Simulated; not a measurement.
# TlO2Dy, PBE: a self-consistent calculation at fixed positions

Program: an electronic-structure code (development build), plane waves with its own PAW datasets. The cell is a known structure type with other elements put in, at an estimated volume. It was generated, and needn't be a real material.

## Input

Lengths are in Å, energies in eV and positions fractional. Keys for the starting density, mixing and convergence are left out.

```yaml
crystal:
  lattice:
    - [3.323967, 0.0, 0.0]
    - [-1.661984, 2.878641, 0.0]
    - [-1.661984, 0.959547, 6.176724]
  atoms:
    - { symbol: Tl, position: [0.0, 0.0, 0.0] }
    - { symbol: O, position: [0.223, 0.777, 0.669] }
    - { symbol: O, position: [0.777, 0.223, 0.331] }
    - { symbol: Dy, position: [0.5, 0.5, 0.5] }
kpoints:
  mp_grid: { grid: [6, 6, 3], shift: [0.5, 0.5, 0.5] }
magnetization:
  spin_polarized: false
scf:
  occupations: { method: fermi_dirac, width: 0.0927 }
  lower_state_search: "off"
hamiltonian:
  pseudopotentials: { kind: paw }
  xc: pbe
basis:
  ecutwfc: 420
```

## Result

- Free energy: -23183.8030 eV per cell, -5795.9507 eV per atom (its zero depends on the PAW datasets)
- Energy extrapolated to zero smearing: -23183.5477 eV per cell
- Valence electrons: 45
- k-points at the start of the run: 33
- Spin: not polarised

Electrons near each atom are the smooth valence density's integral over a sphere (radii in Å: Tl 1.40, O 0.95, Dy 1.40). The spheres may overlap, only waves up to 11 Å⁻¹ are summed, and the values aren't ionic charges.

| Atom | Electrons |
|---|---|
| Tl 1 | 11.26 |
| O 2 | 5.70 |
| O 3 | 5.70 |
| Dy 4 | 18.40 |

Long-wave Fourier components of the smooth valence density, as its integral over the cell times exp(-iG·r), in electrons:

| h k l | d, Å | Re | Im |
|---|---|---|---|
| 0 0 1 | 6.177 | -12.1 | 0.00 |
| 0 0 2 | 3.088 | 15.3 | 0.00 |
| 0 1 0 | 2.845 | -4.16 | 0.00 |
| 1 0 0 | 2.845 | -4.16 | 0.00 |
| 1 -1 -1 | 2.845 | -4.16 | 0.00 |
| 0 1 1 | 2.749 | 10.1 | 0.00 |
| 1 0 -1 | 2.749 | 10.1 | 0.00 |
| 1 -1 0 | 2.749 | 10.1 | 0.00 |
| 0 1 -1 | 2.445 | 22.1 | 0.00 |
| 1 0 1 | 2.445 | 22.1 | 0.00 |
| 1 -1 -2 | 2.445 | 22.1 | 0.00 |
| 0 1 2 | 2.273 | 0.17 | 0.00 |
| 1 0 -2 | 2.273 | 0.17 | 0.00 |
| 1 -1 1 | 2.273 | 0.17 | 0.00 |

This state isn't known to be the ground state.
